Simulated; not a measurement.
# Rb2O2Co, HSE06: a self-consistent calculation at fixed positions

Program: an electronic-structure code (development build), plane waves with its own PAW datasets. The cell is a known structure type with other elements put in, at an estimated volume. It was generated, and needn't be a real material.

## Input

Lengths are in Å, energies in eV and positions fractional. Keys for the starting density, mixing and convergence are left out.

```yaml
crystal:
  lattice:
    - [0.0, 4.213621, 0.0]
    - [4.213621, 0.0, 0.0]
    - [2.10681, 2.10681, -6.648135]
  atoms:
    - { symbol: Rb, position: [0.3451, 0.3451, 0.3098] }
    - { symbol: Rb, position: [0.6549, 0.6549, 0.6902] }
    - { symbol: O, position: [0.1273, 0.1273, 0.7454] }
    - { symbol: O, position: [0.8727, 0.8727, 0.2546] }
    - { symbol: Co, position: [0.0, 0.0, 0.0], spin: 3.0 }
kpoints:
  mp_grid: { grid: [5, 5, 3], shift: [0, 0, 0] }
magnetization:
  spin_polarized: true
scf:
  occupations: { method: fermi_dirac }
hamiltonian:
  pseudopotentials: { kind: paw }
  xc: hse06
basis:
  ecutwfc: 420
```

## Result

- Free energy: -12799.6024 eV per cell, -2559.9205 eV per atom (its zero depends on the PAW datasets)
- Energy extrapolated to zero smearing: -12799.6024 eV per cell
- Valence electrons: 47
- k-points at the start of the run: 24
- Spin: collinear
- Total spin moment of the cell: about 3.0 μB

Electrons near each atom are the smooth valence density's integral over a sphere (radii in Å: Rb 1.40, O 0.95, Co 1.39). The spheres may overlap, only waves up to 11 Å⁻¹ are summed, and the values aren't ionic charges. The spin moments are the program's own, from other spheres that don't overlap.

| Atom | Electrons | Spin moment, μB |
|---|---|---|
| Rb 1 | 7.47 | 0.00 |
| Rb 2 | 7.47 | 0.00 |
| O 3 | 5.70 | 0.22 |
| O 4 | 5.70 | 0.22 |
| Co 5 | 17.59 | 2.30 |

Long-wave Fourier components of the smooth valence density, as its integral over the cell times exp(-iG·r), in electrons:

| h k l | d, Å | Re | Im |
|---|---|---|---|
| 0 0 1 | 6.648 | 9.93 | 0.00 |
| 0 1 0 | 4.017 | 15.1 | 0.00 |
| 1 0 0 | 4.017 | 15.1 | 0.00 |
| 0 1 1 | 4.017 | 15.1 | 0.00 |
| 1 0 1 | 4.017 | 15.1 | 0.00 |
| 0 0 2 | 3.324 | -3.81 | 0.00 |
| 0 1 -1 | 3.054 | 14.0 | 0.00 |
| 1 0 -1 | 3.054 | 14.0 | 0.00 |
| 0 1 2 | 3.054 | 14.0 | 0.00 |
| 1 0 2 | 3.054 | 14.0 | 0.00 |
| 1 1 1 | 2.979 | 29.7 | 0.00 |
| 1 -1 0 | 2.979 | 29.7 | 0.00 |
| 1 1 0 | 2.719 | 8.76 | 0.00 |
| 1 1 2 | 2.719 | 8.76 | 0.00 |

This state isn't known to be the ground state. A hybrid can settle in a wrong state on a partly filled d or f shell, so these values are doubtful.
